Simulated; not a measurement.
# Ir4Lu4Si4, r2SCAN: a self-consistent calculation at fixed positions

Program: an electronic-structure code (development build), plane waves with its own PAW datasets. The cell is a known structure type with other elements put in, then strained and with its atoms displaced. It was generated, and needn't be a real material.

## Input

Lengths are in Å, energies in eV and positions fractional. Keys for the starting density, mixing and convergence are left out.

```yaml
crystal:
  lattice:
    - [6.601844, 0.040801, -0.019998]
    - [0.025659, 4.231892, -0.011088]
    - [-0.022581, -0.019909, 7.589087]
  atoms:
    - { symbol: Ir, position: [0.3269, 0.214326, 0.421753] }
    - { symbol: Ir, position: [0.134446, 0.747586, 0.947041] }
    - { symbol: Ir, position: [0.860757, 0.25107, 0.052033] }
    - { symbol: Ir, position: [0.664005, 0.676886, 0.575622] }
    - { symbol: Lu, position: [0.96253, 0.249526, 0.68621] }
    - { symbol: Lu, position: [0.532669, 0.76497, 0.189451] }
    - { symbol: Lu, position: [0.479363, 0.277023, 0.81165] }
    - { symbol: Lu, position: [0.990132, 0.754225, 0.318624] }
    - { symbol: Si, position: [0.230593, 0.281565, 0.122807] }
    - { symbol: Si, position: [0.299541, 0.697991, 0.637403] }
    - { symbol: Si, position: [0.727158, 0.301689, 0.375969] }
    - { symbol: Si, position: [0.804913, 0.755357, 0.860499] }
kpoints:
  mp_grid: { grid: [3, 4, 3], shift: [0.5, 0.5, 0.5] }
magnetization:
  spin_polarized: false
scf:
  occupations: { method: fermi_dirac }
  lower_state_search: "off"
hamiltonian:
  pseudopotentials: { kind: paw }
  xc: r2scan
basis:
  ecutwfc: 500
```

## Result

- Free energy: -109337.1027 eV per cell, -9111.4252 eV per atom (its zero depends on the PAW datasets)
- Energy extrapolated to zero smearing: -109337.0288 eV per cell
- Valence electrons: 184
- k-points at the start of the run: 18
- Spin: not polarised

Electrons near each atom are the smooth valence density's integral over a sphere (radii in Å: Ir 1.40, Lu 1.40, Si 1.40). The spheres may overlap, only waves up to 11 Å⁻¹ are summed, and the values aren't ionic charges.

| Atom | Electrons |
|---|---|
| Ir 1 | 16.04 |
| Ir 2 | 16.20 |
| Ir 3 | 16.10 |
| Ir 4 | 16.38 |
| Lu 5 | 23.07 |
| Lu 6 | 22.94 |
| Lu 7 | 23.03 |
| Lu 8 | 23.00 |
| Si 9 | 3.77 |
| Si 10 | 3.61 |
| Si 11 | 3.88 |
| Si 12 | 4.04 |

Long-wave Fourier components of the smooth valence density, as its integral over the cell times exp(-iG·r), in electrons:

| h k l | d, Å | Re | Im |
|---|---|---|---|
| 0 0 1 | 7.589 | 0.49 | 0.49 |
| 1 0 0 | 6.601 | 5.02 | 8.24 |
| 1 0 -1 | 4.995 | -0.70 | -1.50 |
| 1 0 1 | 4.966 | -3.22 | -2.28 |
| 0 1 0 | 4.232 | -5.85 | -0.88 |
| 0 0 2 | 3.795 | -21.7 | 1.39 |
| 0 1 -1 | 3.704 | -45.2 | 8.77 |
| 0 1 1 | 3.688 | 49.0 | -8.45 |
| 1 1 0 | 3.583 | -0.96 | -4.73 |
| 1 -1 0 | 3.543 | 7.93 | -6.31 |
| 2 0 0 | 3.301 | 48.6 | 8.18 |
| 1 0 -2 | 3.298 | -20.1 | -6.26 |
| 1 0 2 | 3.281 | 33.7 | -2.49 |
| 1 1 -1 | 3.249 | 22.9 | -6.13 |

This state isn't known to be the ground state.
